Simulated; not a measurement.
# MgLiSnAg, r2SCAN: a self-consistent calculation at fixed positions

Program: an electronic-structure code (development build), plane waves with its own PAW datasets. The cell is a known structure type with other elements put in, at an estimated volume, with no exact symmetry. It was generated, and needn't be a real material.

## Input

Lengths are in Å, energies in eV and positions fractional. Keys for the starting density, mixing and convergence are left out.

```yaml
crystal:
  lattice:
    - [-0.00363659, 3.3627949, 3.18055054]
    - [3.17834186, 0.09227726, 3.0846377]
    - [3.27185912, 3.36039831, -0.00123899]
  atoms:
    - { symbol: Mg, position: [0.475856, 0.455064, 0.536729] }
    - { symbol: Li, position: [0.697044, 0.766385, 0.775025] }
    - { symbol: Sn, position: [0.9588, 0.062496, 0.959466] }
    - { symbol: Ag, position: [0.195125, 0.251561, 0.278052] }
kpoints:
  mp_grid: { grid: [5, 5, 5], shift: [0.0, 0.0, 0.0] }
magnetization:
  spin_polarized: false
scf:
  occupations: { method: fermi_dirac }
  lower_state_search: "off"
hamiltonian:
  pseudopotentials: { kind: paw }
  xc: r2scan
basis:
  ecutwfc: 500
```

## Result

- Free energy: -15774.4801 eV per cell, -3943.6200 eV per atom (its zero depends on the PAW datasets)
- Energy extrapolated to zero smearing: -15774.4686 eV per cell
- Valence electrons: 46
- k-points at the start of the run: 63
- Spin: not polarised

Electrons near each atom are the smooth valence density's integral over a sphere (radii in Å: Mg 1.40, Li 1.40, Sn 1.40, Ag 1.40). The spheres may overlap, only waves up to 11 Å⁻¹ are summed, and the values aren't ionic charges.

| Atom | Electrons |
|---|---|
| Mg 1 | 9.03 |
| Li 2 | 2.93 |
| Sn 3 | 12.49 |
| Ag 4 | 18.31 |

Long-wave Fourier components of the smooth valence density, as its integral over the cell times exp(-iG·r), in electrons:

| h k l | d, Å | Re | Im |
|---|---|---|---|
| 1 0 0 | 3.763 | 5.97 | -10.4 |
| 0 0 1 | 3.756 | -0.34 | -7.98 |
| 1 1 1 | 3.751 | -0.09 | 11.8 |
| 0 1 0 | 3.613 | 1.47 | -17.9 |
| 1 0 1 | 3.313 | -0.15 | 1.18 |
| 0 1 1 | 3.225 | 1.00 | 2.15 |
| 1 1 0 | 3.131 | 0.81 | -2.82 |
| 1 1 2 | 2.344 | 23.8 | 1.80 |
| 2 1 1 | 2.311 | 21.7 | 9.87 |
| 1 0 -1 | 2.282 | 21.7 | 7.97 |
| 1 -1 0 | 2.279 | 21.5 | 6.93 |
| 0 1 -1 | 2.242 | 21.1 | 1.11 |
| 1 2 1 | 2.212 | 21.9 | 2.63 |
| 2 1 2 | 2.009 | 0.79 | -4.09 |

This state isn't known to be the ground state.
